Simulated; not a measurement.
# Gd2Sn4, PBE: a self-consistent calculation at fixed positions

Program: an electronic-structure code (development build), plane waves with its own PAW datasets. The cell is a known structure type with other elements put in, at an estimated volume. It was generated, and needn't be a real material.

## Input

Lengths are in Å, energies in eV and positions fractional. Keys for the starting density, mixing and convergence are left out.

```yaml
crystal:
  lattice:
    - [4.398676, 0.0, 0.0]
    - [2.199338, -8.649335, 0.0]
    - [0.0, 0.0, -4.248348]
  atoms:
    - { symbol: Gd, position: [0.10358, 0.79284, 0.75], spin: 7, spin_axis: [0.44721, 0.0, -0.89443] }
    - { symbol: Gd, position: [0.89642, 0.20716, 0.25], spin: 7, spin_axis: [0.44721, 0.0, 0.89443] }
    - { symbol: Sn, position: [0.7473, 0.5054, 0.75] }
    - { symbol: Sn, position: [0.2527, 0.4946, 0.25] }
    - { symbol: Sn, position: [0.44727, 0.10546, 0.75] }
    - { symbol: Sn, position: [0.55273, 0.89454, 0.25] }
kpoints:
  mp_grid: { grid: [4, 2, 4], shift: [0.5, 0.5, 0.0] }
magnetization:
  noncollinear: true
  spin_orbit: false
scf:
  occupations: { method: fermi_dirac }
hamiltonian:
  pseudopotentials: { kind: paw }
  xc: pbe
basis:
  ecutwfc: 420
```

## Result

- Free energy: -42764.7714 eV per cell, -7127.4619 eV per atom (its zero depends on the PAW datasets)
- Energy extrapolated to zero smearing: -42764.7148 eV per cell
- Valence electrons: 92
- k-points at the start of the run: 12
- Spin: spinor wavefunctions
- Total spin moment of the cell: about (0.0, 0.0, 0.0) μB

Electrons near each atom are the smooth valence density's integral over a sphere (radii in Å: Gd 1.40, Sn 1.40). The spheres may overlap, only waves up to 11 Å⁻¹ are summed, and the values aren't ionic charges. The spin moments are the program's own, under a smooth weight round each atom that overlaps its neighbours', so an atom can show some of a neighbour's spin and they needn't add up to the total.

| Atom | Electrons | Spin moment (x, y, z), μB |
|---|---|---|
| Gd 1 | 15.71 | 0.00, 0.00, -6.69 |
| Gd 2 | 15.71 | 0.00, 0.00, 6.69 |
| Sn 3 | 12.26 | 0.00, 0.00, 0.00 |
| Sn 4 | 12.26 | 0.00, 0.00, 0.00 |
| Sn 5 | 12.40 | 0.00, 0.00, 0.00 |
| Sn 6 | 12.40 | 0.00, 0.00, 0.00 |

Long-wave Fourier components of the smooth valence density, as its integral over the cell times exp(-iG·r), in electrons:

| h k l | d, Å | Re | Im |
|---|---|---|---|
| 0 1 0 | 8.649 | 3.33 | 0.00 |
| 0 2 0 | 4.325 | 3.04 | 0.00 |
| 1 0 0 | 4.263 | 1.01 | 0.00 |
| 1 1 0 | 4.263 | 1.01 | 0.00 |
| 0 1 1 | 3.813 | -12.5 | 0.00 |
| 0 1 -1 | 3.813 | 12.5 | 0.00 |
| 1 2 0 | 3.497 | -17.8 | 0.00 |
| 1 -1 0 | 3.497 | -17.8 | 0.00 |
| 0 2 1 | 3.031 | 6.41 | 0.00 |
| 0 2 -1 | 3.031 | -6.41 | 0.00 |
| 1 0 1 | 3.009 | 1.55 | 0.00 |
| 1 0 -1 | 3.009 | -1.55 | 0.00 |
| 1 1 1 | 3.009 | -1.54 | 0.00 |
| 1 1 -1 | 3.009 | 1.54 | 0.00 |

This state isn't known to be the ground state.
